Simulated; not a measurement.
# Ca2In4P4, r2SCAN: a self-consistent calculation at fixed positions

Program: an electronic-structure code (development build), plane waves with its own PAW datasets. The cell is a slab in vacuum. It was generated, and needn't be a real material.

## Input

Lengths are in Å, energies in eV and positions fractional. Keys for the starting density, mixing and convergence are left out.

```yaml
crystal:
  lattice:
    - [4.01296, 0.0, 0.0]
    - [2.008121, 3.483143, 0.0]
    - [0.0, 0.0, 29.224928]
  atoms:
    - { symbol: Ca, position: [0.998606, 0.015674, 0.439991] }
    - { symbol: Ca, position: [0.024499, 0.967693, 0.148549] }
    - { symbol: In, position: [0.672048, 0.684522, 0.342339] }
    - { symbol: In, position: [0.31811, 0.296106, 0.044802] }
    - { symbol: In, position: [0.646156, 0.662981, 0.247345] }
    - { symbol: In, position: [0.364052, 0.361768, 0.544611] }
    - { symbol: P, position: [0.335406, 0.295942, 0.378826] }
    - { symbol: P, position: [0.666504, 0.696653, 0.090486] }
    - { symbol: P, position: [0.330451, 0.307664, 0.204865] }
    - { symbol: P, position: [0.632853, 0.717484, 0.504646] }
kpoints:
  mp_grid: { grid: [5, 5, 1], shift: [0.0, 0.5, 0.0] }
magnetization:
  spin_polarized: false
scf:
  occupations: { method: methfessel_paxton, width: 0.0299 }
  lower_state_search: "off"
hamiltonian:
  pseudopotentials: { kind: paw }
  xc: r2scan
basis:
  ecutwfc: 500
```

## Result

- Free energy: -29132.1539 eV per cell, -2913.2154 eV per atom (its zero depends on the PAW datasets)
- Energy extrapolated to zero smearing: -29132.1540 eV per cell
- Valence electrons: 92
- k-points at the start of the run: 13
- Spin: not polarised

Electrons near each atom are the smooth valence density's integral over a sphere (radii in Å: Ca 1.40, In 1.40, P 1.39). The spheres may overlap, only waves up to 11 Å⁻¹ are summed, and the values aren't ionic charges.

| Atom | Electrons |
|---|---|
| Ca 1 | 8.45 |
| Ca 2 | 8.53 |
| In 3 | 11.59 |
| In 4 | 11.42 |
| In 5 | 11.49 |
| In 6 | 11.49 |
| P 7 | 4.69 |
| P 8 | 4.55 |
| P 9 | 4.60 |
| P 10 | 4.57 |

Long-wave Fourier components of the smooth valence density, as its integral over the cell times exp(-iG·r), in electrons:

| h k l | d, Å | Re | Im |
|---|---|---|---|
| 0 0 1 | 29.225 | -13.1 | -46.0 |
| 0 0 2 | 14.613 | 10.9 | -7.38 |
| 0 0 3 | 9.742 | -6.93 | -5.96 |
| 0 0 4 | 7.306 | 6.05 | -14.6 |
| 0 0 5 | 5.845 | -0.36 | 1.34 |
| 0 0 6 | 4.871 | -1.79 | -20.6 |
| 0 0 7 | 4.175 | -5.19 | 2.69 |
| 0 0 8 | 3.653 | -3.95 | -5.56 |
| 0 1 0 | 3.483 | -6.27 | 1.06 |
| 1 1 0 | 3.478 | -9.90 | -0.98 |
| 1 0 0 | 3.477 | -11.1 | -1.20 |
| 0 1 1 | 3.459 | 14.1 | -2.82 |
| 0 1 -1 | 3.459 | -8.71 | -4.66 |
| 1 1 1 | 3.454 | -15.3 | 6.24 |

This state isn't known to be the ground state.
